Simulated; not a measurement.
# K2TiF6, PBE: a self-consistent calculation at fixed positions

Program: an electronic-structure code (development build), plane waves with its own PAW datasets. The cell is a slab in vacuum. It was generated, and needn't be a real material.

## Input

Lengths are in Å, energies in eV and positions fractional. Keys for the starting density, mixing and convergence are left out.

```yaml
crystal:
  lattice:
    - [4.403702, 0.0, 0.0]
    - [0.106305, -5.719613, 0.0]
    - [0.0, 0.0, 20.5040222]
  atoms:
    - { symbol: K, position: [0.742742, 0.751738, 0.58544719] }
    - { symbol: K, position: [0.302354, 0.775213, 0.42448939] }
    - { symbol: Ti, position: [0.000705, 0.265202, 0.50030532], spin: 1.0 }
    - { symbol: F, position: [0.205015, 0.472372, 0.54610605] }
    - { symbol: F, position: [0.217864, 0.234838, 0.41455281] }
    - { symbol: F, position: [0.186864, 0.999154, 0.54024363] }
    - { symbol: F, position: [0.776468, 0.232439, 0.57635434] }
    - { symbol: F, position: [0.737832, 0.015406, 0.45400119] }
    - { symbol: F, position: [0.805995, 0.492943, 0.46148621] }
kpoints:
  mp_grid: { grid: [4, 3, 1], shift: [0.0, 0.0, 0.0] }
magnetization:
  spin_polarized: true
scf:
  occupations: { method: fermi_dirac, width: 0.0173 }
hamiltonian:
  pseudopotentials: { kind: paw }
  xc: pbe
efield:
  axis: 3
  dipole_correction: true
  amplitude: 0.066
basis:
  ecutwfc: 420
```

## Result

- Free energy: -10436.3427 eV per cell, -1159.5936 eV per atom (its zero depends on the PAW datasets)
- Energy extrapolated to zero smearing: -10436.3427 eV per cell
- Valence electrons: 72
- k-points at the start of the run: 7
- Spin: collinear, with every site's spin moment under 0.01 μB

Electrons near each atom are the smooth valence density's integral over a sphere (radii in Å: K 1.40, Ti 1.40, F 0.96). The spheres may overlap, only waves up to 11 Å⁻¹ are summed, and the values aren't ionic charges.

| Atom | Electrons |
|---|---|
| K 1 | 7.81 |
| K 2 | 7.84 |
| Ti 3 | 12.60 |
| F 4 | 6.76 |
| F 5 | 6.67 |
| F 6 | 6.73 |
| F 7 | 6.72 |
| F 8 | 6.69 |
| F 9 | 6.77 |

Long-wave Fourier components of the smooth valence density, as its integral over the cell times exp(-iG·r), in electrons:

| h k l | d, Å | Re | Im |
|---|---|---|---|
| 0 0 1 | 20.504 | -66.4 | 0.16 |
| 0 0 2 | 10.252 | 51.2 | -0.25 |
| 0 0 3 | 6.835 | -30.6 | 0.23 |
| 0 1 0 | 5.720 | 1.92 | -10.9 |
| 0 1 1 | 5.509 | -2.26 | 9.78 |
| 0 1 -1 | 5.509 | -0.88 | 11.8 |
| 0 0 4 | 5.126 | 9.92 | -0.13 |
| 0 1 2 | 4.995 | 1.41 | -8.75 |
| 0 1 -2 | 4.995 | -0.15 | -12.1 |
| 1 0 0 | 4.403 | 14.7 | 0.69 |
| 0 1 3 | 4.386 | 0.61 | 7.85 |
| 0 1 -3 | 4.386 | 0.61 | 11.7 |
| 1 0 1 | 4.305 | -20.1 | 0.76 |
| 1 0 -1 | 4.305 | -8.65 | -2.01 |

This state isn't known to be the ground state.
